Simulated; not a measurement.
# S4Ho2, PBE: a self-consistent calculation at fixed positions

Program: an electronic-structure code (development build), plane waves with its own PAW datasets. The cell is a known structure type with other elements put in, then strained and with its atoms displaced. It was generated, and needn't be a real material.

## Input

Lengths are in Å, energies in eV and positions fractional. Keys for the starting density, mixing and convergence are left out.

```yaml
crystal:
  lattice:
    - [-0.092046, 3.977998, 3.986159]
    - [3.869549, -0.038833, 3.932945]
    - [3.830613, 3.885848, 0.000104]
  atoms:
    - { symbol: S, position: [0.649514, 0.623096, 0.616966] }
    - { symbol: S, position: [0.124887, 0.690576, 0.587675] }
    - { symbol: S, position: [0.63498, 0.595471, 0.138206] }
    - { symbol: S, position: [0.633246, 0.105123, 0.632828] }
    - { symbol: Ho, position: [0.999515, 0.974873, 0.0225] }
    - { symbol: Ho, position: [0.249937, 0.238281, 0.222898] }
kpoints:
  mp_grid: { grid: [4, 4, 4], shift: [0.0, 0.5, 0.5] }
magnetization:
  spin_polarized: false
scf:
  occupations: { method: fermi_dirac }
  lower_state_search: "off"
hamiltonian:
  pseudopotentials: { kind: paw }
  xc: pbe
basis:
  ecutwfc: 420
```

## Result

- Free energy: -26244.7390 eV per cell, -4374.1232 eV per atom (its zero depends on the PAW datasets)
- Energy extrapolated to zero smearing: -26244.0720 eV per cell
- Valence electrons: 66
- k-points at the start of the run: 32
- Spin: not polarised

Electrons near each atom are the smooth valence density's integral over a sphere (radii in Å: S 1.32, Ho 1.40). The spheres may overlap, only waves up to 11 Å⁻¹ are summed, and the values aren't ionic charges.

| Atom | Electrons |
|---|---|
| S 1 | 5.16 |
| S 2 | 5.22 |
| S 3 | 5.17 |
| S 4 | 5.18 |
| Ho 5 | 18.93 |
| Ho 6 | 18.93 |

Long-wave Fourier components of the smooth valence density, as its integral over the cell times exp(-iG·r), in electrons:

| h k l | d, Å | Re | Im |
|---|---|---|---|
| 1 0 0 | 4.636 | 11.8 | -10.1 |
| 0 1 0 | 4.553 | 13.2 | -7.44 |
| 0 0 1 | 4.493 | 12.7 | -14.0 |
| 1 1 1 | 4.492 | 6.69 | 10.8 |
| 1 1 0 | 3.959 | 1.04 | 1.10 |
| 1 0 1 | 3.949 | -1.02 | -4.99 |
| 0 1 1 | 3.894 | -0.61 | -3.58 |
| 1 -1 0 | 2.820 | 25.9 | -4.55 |
| 2 1 1 | 2.815 | 25.7 | 4.38 |
| 1 0 -1 | 2.795 | 25.5 | -0.21 |
| 0 1 -1 | 2.778 | 24.7 | 0.15 |
| 1 2 1 | 2.758 | 24.2 | 5.44 |
| 1 1 2 | 2.728 | 24.1 | 3.81 |
| 2 0 1 | 2.413 | 11.7 | 12.1 |

This state isn't known to be the ground state.
